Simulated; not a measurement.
# Sr2MoFeO6, a composed functional +U: a self-consistent calculation at fixed positions

Program: an electronic-structure code (development build), plane waves with its own PAW datasets. The cell matches entry 1526639 of the Crystallography Open Database, at 1.023 times its volume per atom.

## Input

Lengths are in Å, energies in eV and positions fractional. Keys for the starting density, mixing and convergence are left out.

```yaml
crystal:
  lattice:
    - [-2.80741996, 2.80741996, 3.98360545]
    - [2.80741996, -2.80741996, 3.98360545]
    - [2.80741996, 2.80741996, -3.98360545]
  atoms:
    - { symbol: Sr, position: [0.75, 0.25, 0.5] }
    - { symbol: Sr, position: [0.25, 0.75, 0.5] }
    - { symbol: Mo, position: [0.5, 0.5, 0.0] }
    - { symbol: Fe, position: [0.0, 0.0, 0.0] }
    - { symbol: O, position: [0.235, 0.235, 0.0] }
    - { symbol: O, position: [0.765, 0.765, 0.0] }
    - { symbol: O, position: [0.248, 0.248, 0.496] }
    - { symbol: O, position: [0.248, 0.752, 0.0] }
    - { symbol: O, position: [0.752, 0.752, 0.504] }
    - { symbol: O, position: [0.752, 0.248, 0.0] }
kpoints:
  mp_grid: { grid: [4, 4, 5], shift: [0.0, 0.0, 0.0] }
magnetization:
  spin_polarized: false
scf:
  occupations: { method: fermi_dirac }
  lower_state_search: "off"
hamiltonian:
  pseudopotentials: { kind: paw }
  xc: { exchange: rpw86, correlation: pbe }
  hubbard: { projectors: atomic, sites: [{ species: Fe, l: d, u_eff: 6.13 }] }
basis:
  ecutwfc: 420
```

## Result

- Free energy: -20109.0890 eV per cell, -2010.9089 eV per atom (its zero depends on the PAW datasets)
- Energy extrapolated to zero smearing: -20109.0854 eV per cell
- Valence electrons: 86
- k-points at the start of the run: 27
- Spin: not polarised

Electrons near each atom are the smooth valence density's integral over a sphere (radii in Å: Sr 1.40, Mo 1.40, Fe 1.40, O 0.95). The spheres may overlap, only waves up to 11 Å⁻¹ are summed, and the values aren't ionic charges.

| Atom | Electrons |
|---|---|
| Sr 1 | 8.01 |
| Sr 2 | 8.01 |
| Mo 3 | 12.91 |
| Fe 4 | 16.74 |
| O 5 | 5.69 |
| O 6 | 5.69 |
| O 7 | 5.70 |
| O 8 | 5.70 |
| O 9 | 5.70 |
| O 10 | 5.70 |

Eigenvalues of the Hubbard occupation matrices (for one spin):

- Fe 4 3d: 0.27 0.32 0.96 0.96 0.97

Long-wave Fourier components of the smooth valence density, as its integral over the cell times exp(-iG·r), in electrons:

| h k l | d, Å | Re | Im |
|---|---|---|---|
| 0 1 0 | 4.590 | 4.53 | 0.00 |
| 0 1 -1 | 4.590 | 4.53 | 0.00 |
| 1 0 0 | 4.590 | 4.53 | 0.00 |
| 1 0 -1 | 4.590 | 4.53 | 0.00 |
| 1 1 -1 | 3.984 | 20.6 | 0.00 |
| 0 0 1 | 3.970 | 20.4 | 0.00 |
| 1 -1 0 | 3.970 | 20.4 | 0.00 |
| 0 2 -1 | 2.812 | 17.9 | 0.00 |
| 1 1 0 | 2.812 | 17.9 | 0.00 |
| 1 1 -2 | 2.812 | 17.9 | 0.00 |
| 2 0 -1 | 2.812 | 17.9 | 0.00 |
| 1 -1 1 | 2.807 | 17.8 | 0.00 |
| 1 -1 -1 | 2.807 | 17.8 | 0.00 |
| 1 2 -2 | 2.401 | 2.18 | 0.00 |

This state isn't known to be the ground state.
